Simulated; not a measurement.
# S4Nb2Na2, PBE: a self-consistent calculation at fixed positions

Program: an electronic-structure code (development build), plane waves with its own PAW datasets. The cell matches entry 1538424 of the Crystallography Open Database, at 0.974 times its volume per atom.

## Input

Lengths are in Å, energies in eV and positions fractional. Keys for the starting density, mixing and convergence are left out.

```yaml
crystal:
  lattice:
    - [1.668423, 2.889792, 0.0]
    - [-1.668423, 2.889792, 0.0]
    - [0.0, 0.0, 14.394239]
  atoms:
    - { symbol: S, position: [0.3333, 0.3334, 0.142] }
    - { symbol: S, position: [0.6666, 0.6667, 0.642] }
    - { symbol: S, position: [0.3333, 0.3334, 0.358] }
    - { symbol: S, position: [0.6667, 0.6667, 0.858] }
    - { symbol: Nb, position: [0.0, 0.0, 0.25] }
    - { symbol: Nb, position: [0.0, 0.0, 0.75] }
    - { symbol: Na, position: [0.0, 0.0, 0.0] }
    - { symbol: Na, position: [0.0, 0.0, 0.5] }
kpoints:
  mp_grid: { grid: [6, 6, 2], shift: [0.0, 0.0, 0.5] }
magnetization:
  spin_polarized: false
scf:
  occupations: { method: methfessel_paxton, width: 0.1127 }
hamiltonian:
  pseudopotentials: { kind: paw }
  xc: pbe
basis:
  ecutwfc: 420
```

## Result

- Free energy: -15695.4671 eV per cell, -1961.9334 eV per atom (its zero depends on the PAW datasets)
- Energy extrapolated to zero smearing: -15695.4671 eV per cell
- Valence electrons: 68
- k-points at the start of the run: 21
- Spin: not polarised

Electrons near each atom are the smooth valence density's integral over a sphere (radii in Å: S 1.32, Nb 1.40, Na 1.40). The spheres may overlap, only waves up to 11 Å⁻¹ are summed, and the values aren't ionic charges.

| Atom | Electrons |
|---|---|
| S 1 | 5.56 |
| S 2 | 5.56 |
| S 3 | 5.56 |
| S 4 | 5.56 |
| Nb 5 | 11.54 |
| Nb 6 | 11.54 |
| Na 7 | 8.37 |
| Na 8 | 8.37 |

Long-wave Fourier components of the smooth valence density, as its integral over the cell times exp(-iG·r), in electrons:

| h k l | d, Å | Re | Im |
|---|---|---|---|
| 0 0 2 | 7.197 | -10.7 | 0.00 |
| 0 0 4 | 3.599 | 17.7 | 0.00 |
| 0 1 0 | 2.890 | 21.1 | 0.00 |
| 1 1 0 | 2.890 | 21.2 | 0.00 |
| 1 0 0 | 2.890 | 21.2 | 0.00 |
| 0 1 1 | 2.833 | -6.40 | 0.00 |
| 0 1 -1 | 2.833 | 6.40 | 0.00 |
| 1 0 1 | 2.833 | -6.40 | 0.00 |
| 1 0 -1 | 2.833 | 6.40 | 0.00 |
| 1 1 1 | 2.833 | 6.40 | 0.00 |
| 1 1 -1 | 2.833 | -6.40 | 0.00 |
| 0 1 2 | 2.682 | 1.78 | 0.00 |
| 0 1 -2 | 2.682 | 1.78 | 0.00 |
| 1 0 2 | 2.682 | 1.78 | 0.00 |

This state isn't known to be the ground state.
